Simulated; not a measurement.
# RuSr2H6, revPBE: a self-consistent calculation at fixed positions

Program: an electronic-structure code (development build), plane waves with its own PAW datasets. The cell is strained, with displaced atoms. It was generated, and needn't be a real material.

## Input

Lengths are in Å, energies in eV and positions fractional. Keys for the starting density, mixing and convergence are left out.

```yaml
crystal:
  lattice:
    - [-0.048376, 3.693627, 3.602598]
    - [3.670496, 0.017382, 3.53684]
    - [3.761031, 3.718405, -0.073153]
  atoms:
    - { symbol: Ru, position: [0.015254, 0.981261, 0.010823] }
    - { symbol: Sr, position: [0.264441, 0.226734, 0.232856] }
    - { symbol: Sr, position: [0.74012, 0.744934, 0.765953] }
    - { symbol: H, position: [0.803896, 0.21514, 0.202027] }
    - { symbol: H, position: [0.205106, 0.777222, 0.213988] }
    - { symbol: H, position: [0.230017, 0.767791, 0.768923] }
    - { symbol: H, position: [0.777251, 0.207144, 0.780323] }
    - { symbol: H, position: [0.210977, 0.232034, 0.782888] }
    - { symbol: H, position: [0.785964, 0.786401, 0.218268] }
kpoints:
  mp_grid: { grid: [4, 4, 4], shift: [0.5, 0.0, 0.0] }
magnetization:
  spin_polarized: false
scf:
  occupations: { method: fermi_dirac, width: 0.0178 }
  lower_state_search: "off"
hamiltonian:
  pseudopotentials: { kind: paw }
  xc: revpbe
basis:
  ecutwfc: 420
```

## Result

- Free energy: -13081.2786 eV per cell, -1453.4754 eV per atom (its zero depends on the PAW datasets)
- Energy extrapolated to zero smearing: -13081.2786 eV per cell
- Valence electrons: 42
- k-points at the start of the run: 32
- Spin: not polarised

Electrons near each atom are the smooth valence density's integral over a sphere (radii in Å: Ru 1.40, Sr 1.40, H 0.66). The spheres may overlap, only waves up to 11 Å⁻¹ are summed, and the values aren't ionic charges.

| Atom | Electrons |
|---|---|
| Ru 1 | 16.23 |
| Sr 2 | 8.11 |
| Sr 3 | 8.10 |
| H 4 | 0.77 |
| H 5 | 0.86 |
| H 6 | 0.72 |
| H 7 | 0.71 |
| H 8 | 0.75 |
| H 9 | 0.79 |

Long-wave Fourier components of the smooth valence density, as its integral over the cell times exp(-iG·r), in electrons:

| h k l | d, Å | Re | Im |
|---|---|---|---|
| 0 0 1 | 4.321 | 15.0 | -0.79 |
| 1 0 0 | 4.284 | 12.6 | -1.22 |
| 1 1 1 | 4.207 | 12.2 | -0.62 |
| 0 1 0 | 4.182 | 13.9 | 1.53 |
| 0 1 1 | 3.738 | 1.85 | -0.72 |
| 1 0 1 | 3.697 | 1.53 | -1.95 |
| 1 1 0 | 3.604 | 1.70 | -0.43 |
| 1 0 -1 | 2.645 | 15.2 | -0.08 |
| 1 1 2 | 2.643 | 15.0 | -0.78 |
| 1 -1 0 | 2.614 | 14.7 | -2.32 |
| 0 1 -1 | 2.583 | 14.6 | 2.20 |
| 2 1 1 | 2.579 | 14.6 | -0.94 |
| 1 2 1 | 2.547 | 14.2 | 2.02 |
| 0 1 2 | 2.276 | 5.17 | -0.46 |

This state isn't known to be the ground state.
